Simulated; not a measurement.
# IrMn3N, a composed functional: a self-consistent calculation at fixed positions

Program: an electronic-structure code (development build), plane waves with its own PAW datasets. The cell matches entry 1009040 of the Crystallography Open Database, at 1.020 times its volume per atom.

## Input

Lengths are in Å, energies in eV and positions fractional. Keys for the starting density, mixing and convergence are left out.

```yaml
crystal:
  lattice:
    - [3.938916, 0.0, 0.0]
    - [0.0, 3.938916, 0.0]
    - [0.0, 0.0, 3.938916]
  atoms:
    - { symbol: Ir, position: [0.0, 0.0, 0.0], spin: 1.0 }
    - { symbol: Mn, position: [0.0, 0.5, 0.5], spin: 4.5 }
    - { symbol: Mn, position: [0.5, 0.0, 0.5], spin: 4.5 }
    - { symbol: Mn, position: [0.5, 0.5, 0.0], spin: 4.5 }
    - { symbol: "N", position: [0.5, 0.5, 0.5] }
kpoints:
  mp_grid: { grid: [3, 3, 3], shift: [0, 0, 0] }
magnetization:
  spin_polarized: true
scf:
  occupations: { method: fermi_dirac }
hamiltonian:
  pseudopotentials: { kind: paw }
  xc: { preset: r2scan0, exx: 0.054 }
basis:
  ecutwfc: 500
```

## Result

The hybrid ran on the mesh above. Its free energy and density were then corrected to a 5×5×5 mesh, by adding the change that an r2SCAN run showed between the two meshes.

- Free energy: -24045.7541 eV per cell, -4809.1508 eV per atom (its zero depends on the PAW datasets)
- Valence electrons: 67
- Spin: collinear
- Total spin moment of the cell: about 3.7 μB

Electrons near each atom are the smooth valence density's integral over a sphere (radii in Å: Ir 1.40, Mn 1.40, N 1.02). The spheres may overlap, only waves up to 11 Å⁻¹ are summed, and the values aren't ionic charges. The spin moments are the program's own, from other spheres that don't overlap.

| Atom | Electrons | Spin moment, μB |
|---|---|---|
| Ir 1 | 16.02 | 0.06 |
| Mn 2 | 14.81 | -3.15 |
| Mn 3 | 14.81 | 3.22 |
| Mn 4 | 14.81 | 3.22 |
| N 5 | 5.23 | -0.01 |

Long-wave Fourier components of the smooth valence density, as its integral over the cell times exp(-iG·r), in electrons:

| h k l | d, Å | Re | Im |
|---|---|---|---|
| 0 0 1 | 3.939 | -3.41 | 0.00 |
| 0 1 0 | 3.939 | -3.41 | 0.00 |
| 1 0 0 | 3.939 | -3.44 | 0.00 |
| 0 1 1 | 2.785 | 2.54 | 0.00 |
| 0 1 -1 | 2.785 | 2.54 | 0.00 |
| 1 0 1 | 2.785 | 2.53 | 0.00 |
| 1 0 -1 | 2.785 | 2.53 | 0.00 |
| 1 1 0 | 2.785 | 2.53 | 0.00 |
| 1 -1 0 | 2.785 | 2.53 | 0.00 |
| 1 1 1 | 2.274 | 29.8 | 0.00 |
| 1 1 -1 | 2.274 | 29.8 | 0.00 |
| 1 -1 1 | 2.274 | 29.8 | 0.00 |
| 1 -1 -1 | 2.274 | 29.8 | 0.00 |
| 0 0 2 | 1.970 | 29.8 | 0.00 |

This state isn't known to be the ground state.
